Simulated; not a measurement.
# Cl, a composed functional: a self-consistent calculation at fixed positions

Program: an electronic-structure code (development build), plane waves with its own PAW datasets. The cell is a known structure type with other elements put in, at an estimated volume. It was generated, and needn't be a real material.

## Input

Lengths are in Å, energies in eV and positions fractional. Keys for the starting density, mixing and convergence are left out.

```yaml
crystal:
  lattice:
    - [0.0, 2.509326, 2.509326]
    - [2.509326, 0.0, 2.509326]
    - [2.509326, 2.509326, 0.0]
  atoms:
    - { symbol: Cl, position: [0.0, 0.0, 0.0] }
kpoints:
  mp_grid: { grid: [6, 6, 6], shift: [0.0, 0.0, 0.0] }
magnetization:
  spin_polarized: false
scf:
  occupations: { method: cold, width: 0.0307 }
  lower_state_search: "off"
hamiltonian:
  pseudopotentials: { kind: paw }
  xc: { exchange: r2scan, correlation: pbe }
basis:
  ecutwfc: 500
```

## Result

- Free energy: -1082.2905 eV per cell, -1082.2905 eV per atom (its zero depends on the PAW datasets)
- Energy extrapolated to zero smearing: -1082.2904 eV per cell
- Valence electrons: 7
- k-points at the start of the run: 16
- Spin: not polarised

Electrons near each atom are the smooth valence density's integral over a sphere (radii in Å: Cl 1.28). The spheres may overlap, only waves up to 11 Å⁻¹ are summed, and the values aren't ionic charges.

| Atom | Electrons |
|---|---|
| Cl 1 | 5.81 |

Long-wave Fourier components of the smooth valence density, as its integral over the cell times exp(-iG·r), in electrons:

| h k l | d, Å | Re | Im |
|---|---|---|---|
| 0 0 1 | 2.897 | 3.19 | 0.00 |
| 0 1 0 | 2.897 | 3.19 | 0.00 |
| 1 0 0 | 2.897 | 3.19 | 0.00 |
| 1 1 1 | 2.897 | 3.19 | 0.00 |
| 0 1 1 | 2.509 | 2.47 | 0.00 |
| 1 0 1 | 2.509 | 2.47 | 0.00 |
| 1 1 0 | 2.509 | 2.47 | 0.00 |
| 0 1 -1 | 1.774 | 0.83 | 0.00 |
| 1 0 -1 | 1.774 | 0.83 | 0.00 |
| 1 1 2 | 1.774 | 0.83 | 0.00 |
| 1 -1 0 | 1.774 | 0.83 | 0.00 |
| 1 2 1 | 1.774 | 0.83 | 0.00 |
| 2 1 1 | 1.774 | 0.83 | 0.00 |
| 0 1 2 | 1.513 | 0.27 | 0.00 |

This state isn't known to be the ground state.
